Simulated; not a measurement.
# Cu4Sb2Se6, r2SCAN: a self-consistent calculation at fixed positions

Program: an electronic-structure code (development build), plane waves with its own PAW datasets. The cell is a known structure type with other elements put in, at an estimated volume. It was generated, and needn't be a real material.

## Input

Lengths are in Å, energies in eV and positions fractional. Keys for the starting density, mixing and convergence are left out.

```yaml
crystal:
  lattice:
    - [6.957183, 0.0, 0.0]
    - [3.478591, -6.094921, 0.0]
    - [2.208998, 0.0, -6.597398]
  atoms:
    - { symbol: Cu, position: [0.91333, 0.17314, 0.50006] }
    - { symbol: Cu, position: [0.08647, 0.82686, 6.0e-05] }
    - { symbol: Cu, position: [0.26812, 0.49354, 0.49537] }
    - { symbol: Cu, position: [0.76166, 0.50646, 0.99537] }
    - { symbol: Sb, position: [0.61403, 0.82826, 0.47698] }
    - { symbol: Sb, position: [0.44229, 0.17174, 0.97698] }
    - { symbol: Se, position: [0.3054, 0.1622, 0.35999] }
    - { symbol: Se, position: [0.4676, 0.8378, 0.85999] }
    - { symbol: Se, position: [0.63438, 0.50884, 0.36828] }
    - { symbol: Se, position: [0.14322, 0.49116, 0.86828] }
    - { symbol: Se, position: [0.9764, 0.8315, 0.37532] }
    - { symbol: Se, position: [0.8079, 0.1685, 0.87532] }
kpoints:
  mp_grid: { grid: [3, 3, 3], shift: [0.0, 0.0, 0.0] }
magnetization:
  spin_polarized: false
scf:
  occupations: { method: fermi_dirac }
  lower_state_search: "off"
hamiltonian:
  pseudopotentials: { kind: paw }
  xc: r2scan
basis:
  ecutwfc: 500
```

## Result

- Free energy: -72391.6677 eV per cell, -6032.6390 eV per atom (its zero depends on the PAW datasets)
- Energy extrapolated to zero smearing: -72391.5942 eV per cell
- Valence electrons: 202
- k-points at the start of the run: 10
- Spin: not polarised

Electrons near each atom are the smooth valence density's integral over a sphere (radii in Å: Cu 1.40, Sb 1.40, Se 1.40). The spheres may overlap, only waves up to 11 Å⁻¹ are summed, and the values aren't ionic charges.

| Atom | Electrons |
|---|---|
| Cu 1 | 18.44 |
| Cu 2 | 18.44 |
| Cu 3 | 18.45 |
| Cu 4 | 18.45 |
| Sb 5 | 13.32 |
| Sb 6 | 13.32 |
| Se 7 | 15.20 |
| Se 8 | 15.20 |
| Se 9 | 15.22 |
| Se 10 | 15.22 |
| Se 11 | 15.22 |
| Se 12 | 15.22 |

Long-wave Fourier components of the smooth valence density, as its integral over the cell times exp(-iG·r), in electrons:

| h k l | d, Å | Re | Im |
|---|---|---|---|
| 0 1 0 | 6.095 | -6.47 | 0.00 |
| 1 0 0 | 5.802 | 7.92 | 2.53 |
| 1 1 0 | 5.802 | 7.92 | 2.53 |
| 1 0 1 | 5.124 | 2.11 | 4.17 |
| 1 1 1 | 5.124 | -2.11 | -4.17 |
| 0 1 1 | 4.477 | 2.86 | 8.12 |
| 0 1 -1 | 4.477 | -2.86 | 8.12 |
| 1 0 -1 | 3.856 | 0.68 | 4.79 |
| 1 1 -1 | 3.856 | -0.68 | -4.79 |
| 1 2 0 | 3.460 | 1.31 | 0.06 |
| 1 -1 0 | 3.460 | 1.31 | 0.06 |
| 0 0 2 | 3.299 | 72.6 | 75.8 |
| 2 1 0 | 3.299 | 90.1 | 56.1 |
| 1 -1 1 | 3.298 | -71.5 | -76.3 |

This state isn't known to be the ground state.
